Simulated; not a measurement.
# Co4N8C4, r2SCAN: a self-consistent calculation at fixed positions

Program: an electronic-structure code (development build), plane waves with its own PAW datasets. The cell is a slab in vacuum. It was generated, and needn't be a real material.

## Input

Lengths are in Å, energies in eV and positions fractional. Keys for the starting density, mixing and convergence are left out.

```yaml
crystal:
  lattice:
    - [9.738838, 0.0, 0.0]
    - [-0.008999, -3.328047, 0.0]
    - [0.0, 0.0, 21.80680533]
  atoms:
    - { symbol: Co, position: [0.498747, 0.415885, 0.47906106] }
    - { symbol: Co, position: [0.500712, 0.922465, 0.61001689] }
    - { symbol: Co, position: [0.998999, 0.41552, 0.47781924] }
    - { symbol: Co, position: [0.001537, 0.920543, 0.61021342] }
    - { symbol: "N", position: [0.381021, 0.924399, 0.4346981] }
    - { symbol: "N", position: [0.382543, 0.411, 0.5664343] }
    - { symbol: "N", position: [0.88032, 0.414152, 0.39050719] }
    - { symbol: "N", position: [0.878695, 0.913793, 0.52256375] }
    - { symbol: "N", position: [0.121756, 0.921403, 0.43560949] }
    - { symbol: "N", position: [0.123314, 0.418617, 0.56614634] }
    - { symbol: "N", position: [0.617013, 0.424029, 0.38978658] }
    - { symbol: "N", position: [0.620496, 0.917102, 0.52249032] }
    - { symbol: C, position: [0.249148, 0.923538, 0.4358485] }
    - { symbol: C, position: [0.250184, 0.419905, 0.56534869] }
    - { symbol: C, position: [0.751486, 0.412632, 0.39085275] }
    - { symbol: C, position: [0.752137, 0.91465, 0.52208718] }
kpoints:
  mp_grid: { grid: [2, 5, 1], shift: [0.5, 0.0, 0.0] }
magnetization:
  spin_polarized: false
scf:
  occupations: { method: fermi_dirac }
  lower_state_search: "off"
hamiltonian:
  pseudopotentials: { kind: paw }
  xc: r2scan
efield:
  axis: 3
  dipole_correction: true
basis:
  ecutwfc: 500
```

## Result

- Free energy: -24594.7832 eV per cell, -1537.1740 eV per atom (its zero depends on the PAW datasets)
- Energy extrapolated to zero smearing: -24594.5347 eV per cell
- Valence electrons: 124
- k-points at the start of the run: 5
- Spin: not polarised

Electrons near each atom are the smooth valence density's integral over a sphere (radii in Å: Co 1.39, N 1.02, C 1.06). The spheres may overlap, only waves up to 11 Å⁻¹ are summed, and the values aren't ionic charges.

| Atom | Electrons |
|---|---|
| Co 1 | 16.13 |
| Co 2 | 16.01 |
| Co 3 | 16.10 |
| Co 4 | 15.98 |
| N 5 | 5.10 |
| N 6 | 5.16 |
| N 7 | 5.05 |
| N 8 | 5.27 |
| N 9 | 5.19 |
| N 10 | 5.25 |
| N 11 | 4.92 |
| N 12 | 5.17 |
| C 13 | 4.96 |
| C 14 | 4.97 |
| C 15 | 4.85 |
| C 16 | 4.99 |

Long-wave Fourier components of the smooth valence density, as the integral over the cell of the density times exp(-iG·r), in electrons:

| h k l | d, Å | Re | Im |
|---|---|---|---|
| 0 0 1 | 21.807 | -109 | 10.1 |
| 0 0 2 | 10.903 | 71.8 | -14.1 |
| 1 0 0 | 9.739 | -0.16 | -0.19 |
| 1 0 1 | 8.892 | 5.27 | 0.81 |
| 1 0 -1 | 8.892 | -4.96 | 1.00 |
| 0 0 3 | 7.269 | -28.0 | 9.44 |
| 1 0 2 | 7.263 | -7.22 | -1.94 |
| 1 0 -2 | 7.263 | 6.96 | -2.41 |
| 1 0 3 | 5.825 | 4.67 | 1.71 |
| 1 0 -3 | 5.825 | -4.46 | 2.54 |
| 0 0 4 | 5.452 | -5.17 | 2.38 |
| 2 0 0 | 4.869 | 49.6 | 0.12 |
| 1 0 4 | 4.757 | 1.26 | 1.29 |
| 1 0 -4 | 4.757 | -1.48 | 0.13 |

This state isn't known to be the ground state. Spin polarisation was switched off, and a magnetic state may lie much lower.
